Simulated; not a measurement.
# Ce2N2, PBE: a self-consistent calculation at fixed positions

Program: an electronic-structure code (development build), plane waves with its own PAW datasets. The cell matches entry 9008612 of the Crystallography Open Database, at 1.023 times its volume per atom.

## Input

Lengths are in Å, energies in eV and positions fractional. Keys for the starting density, mixing and convergence are left out.

```yaml
crystal:
  lattice:
    - [2.5246649, 2.5246649, 5.04932981]
    - [5.04932981, 2.5246649, 2.5246649]
    - [2.5246649, 5.04932981, 2.5246649]
  atoms:
    - { symbol: Ce, position: [0.0, 0.0, 0.0] }
    - { symbol: Ce, position: [0.5, 0.5, 0.5] }
    - { symbol: "N", position: [0.25, 0.25, 0.25] }
    - { symbol: "N", position: [0.75, 0.75, 0.75] }
kpoints:
  mp_grid: { grid: [6, 6, 6], shift: [0.5, 0.5, 0.5] }
magnetization:
  spin_polarized: true
scf:
  occupations: { method: cold, width: 0.0218 }
hamiltonian:
  pseudopotentials: { kind: paw }
  xc: pbe
basis:
  ecutwfc: 420
```

## Result

- Free energy: -13925.0793 eV per cell, -3481.2698 eV per atom (its zero depends on the PAW datasets)
- Energy extrapolated to zero smearing: -13925.0793 eV per cell
- Valence electrons: 34
- k-points at the start of the run: 28
- Spin: collinear
- Total spin moment of the cell: about 0.0 μB

Electrons near each atom are the smooth valence density's integral over a sphere (radii in Å: Ce 1.40, N 1.02). The spheres may overlap, only waves up to 11 Å⁻¹ are summed, and the values aren't ionic charges. The spin moments are the program's own, from other spheres that don't overlap.

| Atom | Electrons | Spin moment, μB |
|---|---|---|
| Ce 1 | 9.44 | 0.02 |
| Ce 2 | 9.44 | 0.02 |
| N 3 | 4.79 | 0.00 |
| N 4 | 4.79 | 0.00 |

Long-wave Fourier components of the smooth valence density, as its integral over the cell times exp(-iG·r), in electrons:

| h k l | d, Å | Re | Im |
|---|---|---|---|
| 0 1 1 | 2.915 | 1.89 | 0.00 |
| 1 0 1 | 2.915 | 1.89 | 0.00 |
| 1 1 0 | 2.915 | 1.89 | 0.00 |
| 2 2 2 | 2.915 | 1.89 | 0.00 |
| 1 1 2 | 2.525 | 12.3 | 0.00 |
| 1 2 1 | 2.525 | 12.3 | 0.00 |
| 2 1 1 | 2.525 | 12.3 | 0.00 |
| 1 0 -1 | 1.785 | 4.61 | 0.00 |
| 1 -1 0 | 1.785 | 4.61 | 0.00 |
| 0 1 -1 | 1.785 | 4.61 | 0.00 |
| 2 3 3 | 1.785 | 4.61 | 0.00 |
| 3 2 3 | 1.785 | 4.61 | 0.00 |
| 3 3 2 | 1.785 | 4.61 | 0.00 |
| 0 0 2 | 1.522 | -2.33 | 0.00 |

This state isn't known to be the ground state. An open f shell has many self-consistent states, and a run often ends in a higher one.
